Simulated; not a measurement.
# Na2Fe2O4, PBE +U: a self-consistent calculation at fixed positions

Program: an electronic-structure code (development build), plane waves with its own PAW datasets. The cell matches entry 1010644 of the Crystallography Open Database, at 1.016 times its volume per atom.

## Input

Lengths are in Å, energies in eV and positions fractional. Keys for the starting density, mixing and convergence are left out.

```yaml
crystal:
  lattice:
    - [5.62024178, 0.0, 0.0]
    - [4.80073211, 2.9223347, 0.0]
    - [9.60146422, 2.69252814, 5.18753344]
  atoms:
    - { symbol: Na, position: [0.0, 0.0, 0.0] }
    - { symbol: Na, position: [0.0, 0.0, 0.5] }
    - { symbol: Fe, position: [0.5, 0.5, 0.25] }
    - { symbol: Fe, position: [0.5, 0.5, 0.75] }
    - { symbol: O, position: [0.222, 0.222, 0.111] }
    - { symbol: O, position: [0.222, 0.222, 0.611] }
    - { symbol: O, position: [0.778, 0.778, 0.389] }
    - { symbol: O, position: [0.778, 0.778, 0.889] }
kpoints:
  mp_grid: { grid: [7, 7, 4], shift: [0.5, 0.5, 0.5] }
magnetization:
  spin_polarized: true
scf:
  occupations: { method: fermi_dirac }
hamiltonian:
  pseudopotentials: { kind: paw }
  xc: pbe
  hubbard:
    projectors: all-electron-ortho-atomic
    sites: [{ species: Fe, l: d, u: 6.64, j: 0.45 }]
basis:
  ecutwfc: 420
```

## Result

- Free energy: -14198.7164 eV per cell, -1774.8396 eV per atom (its zero depends on the PAW datasets)
- Energy extrapolated to zero smearing: -14198.7164 eV per cell
- Valence electrons: 74
- k-points at the start of the run: 98 (the crystal's symmetry wasn't imposed)
- Spin: collinear
- Total spin moment of the cell: about 0.0 μB

Electrons near each atom are the smooth valence density's integral over a sphere (radii in Å: Na 1.40, Fe 1.40, O 0.95). The spheres may overlap, only waves up to 11 Å⁻¹ are summed, and the values aren't ionic charges. The spin moments are the program's own, from other spheres that don't overlap.

| Atom | Electrons | Spin moment, μB |
|---|---|---|
| Na 1 | 8.41 | 0.00 |
| Na 2 | 8.41 | 0.00 |
| Fe 3 | 16.26 | 3.91 |
| Fe 4 | 16.26 | -3.91 |
| O 5 | 5.79 | 0.08 |
| O 6 | 5.79 | -0.08 |
| O 7 | 5.79 | 0.08 |
| O 8 | 5.79 | -0.08 |

Long-wave Fourier components of the smooth valence density, as its integral over the cell times exp(-iG·r), in electrons:

| h k l | d, Å | Re | Im |
|---|---|---|---|
| 1 1 2 | 5.340 | -23.2 | 0.00 |
| 2 2 4 | 2.670 | 25.1 | 0.00 |
| 1 0 0 | 2.594 | -5.05 | 0.00 |
| 0 0 2 | 2.594 | -5.05 | 0.00 |
| 0 1 0 | 2.594 | -5.05 | 0.00 |
| 0 1 2 | 2.497 | 17.3 | 0.00 |
| 1 1 0 | 2.497 | 17.3 | 0.00 |
| 1 0 2 | 2.497 | 17.3 | 0.00 |
| 2 1 2 | 2.197 | 40.1 | 0.00 |
| 1 1 4 | 2.197 | 40.1 | 0.00 |
| 1 2 2 | 2.197 | 40.1 | 0.00 |
| 2 2 2 | 2.032 | 3.40 | 0.00 |
| 2 1 4 | 2.032 | 3.41 | 0.00 |
| 1 2 4 | 2.032 | 3.41 | 0.00 |

This state isn't known to be the ground state.
